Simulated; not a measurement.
# Mg6C2, r2SCAN: a self-consistent calculation at fixed positions

Program: an electronic-structure code (development build), plane waves with its own PAW datasets. The cell is a known structure type with other elements put in, at an estimated volume. It was generated, and needn't be a real material.

## Input

Lengths are in Å, energies in eV and positions fractional. Keys for the starting density, mixing and convergence are left out.

```yaml
crystal:
  lattice:
    - [5.8452, 0.0, 0.0]
    - [-2.9226, 5.062092, 0.0]
    - [0.0, 0.0, 3.336721]
  atoms:
    - { symbol: Mg, position: [0.3877, 0.3019, 0.25] }
    - { symbol: Mg, position: [0.0858, 0.3877, 0.75] }
    - { symbol: Mg, position: [0.6981, 0.0858, 0.25] }
    - { symbol: Mg, position: [0.6123, 0.6981, 0.75] }
    - { symbol: Mg, position: [0.9142, 0.6123, 0.25] }
    - { symbol: Mg, position: [0.3019, 0.9142, 0.75] }
    - { symbol: C, position: [0.3333, 0.6667, 0.25] }
    - { symbol: C, position: [0.6666, 0.3333, 0.75] }
kpoints:
  mp_grid: { grid: [4, 4, 5], shift: [0.0, 0.0, 0.5] }
magnetization:
  spin_polarized: false
scf:
  occupations: { method: gaussian, width: 0.0159 }
  lower_state_search: "off"
hamiltonian:
  pseudopotentials: { kind: paw }
  xc: r2scan
basis:
  ecutwfc: 500
```

## Result

- Free energy: -12055.9702 eV per cell, -1506.9963 eV per atom (its zero depends on the PAW datasets)
- Energy extrapolated to zero smearing: -12055.9696 eV per cell
- Valence electrons: 68
- k-points at the start of the run: 30
- Spin: not polarised

Electrons near each atom are the smooth valence density's integral over a sphere (radii in Å: Mg 1.40, C 1.06). The spheres may overlap, only waves up to 11 Å⁻¹ are summed, and the values aren't ionic charges.

| Atom | Electrons |
|---|---|
| Mg 1 | 9.55 |
| Mg 2 | 9.55 |
| Mg 3 | 9.55 |
| Mg 4 | 9.55 |
| Mg 5 | 9.55 |
| Mg 6 | 9.55 |
| C 7 | 3.83 |
| C 8 | 3.83 |

Long-wave Fourier components of the smooth valence density, as its integral over the cell times exp(-iG·r), in electrons:

| h k l | d, Å | Re | Im |
|---|---|---|---|
| 0 1 0 | 5.062 | -7.21 | 0.00 |
| 1 0 0 | 5.062 | -7.22 | 0.00 |
| 1 -1 0 | 5.062 | -7.22 | 0.00 |
| 1 1 0 | 2.923 | -11.1 | 0.00 |
| 1 -2 0 | 2.923 | -11.1 | 0.00 |
| 2 -1 0 | 2.923 | -11.1 | 0.00 |
| 0 1 1 | 2.786 | -7.23 | 0.00 |
| 0 1 -1 | 2.786 | 7.23 | 0.00 |
| 1 0 1 | 2.786 | 7.23 | 0.00 |
| 1 0 -1 | 2.786 | -7.23 | 0.00 |
| 1 -1 1 | 2.786 | -7.23 | 0.00 |
| 1 -1 -1 | 2.786 | 7.23 | 0.00 |
| 0 2 0 | 2.531 | -4.00 | 0.00 |
| 2 0 0 | 2.531 | -4.00 | 0.00 |

This state isn't known to be the ground state.
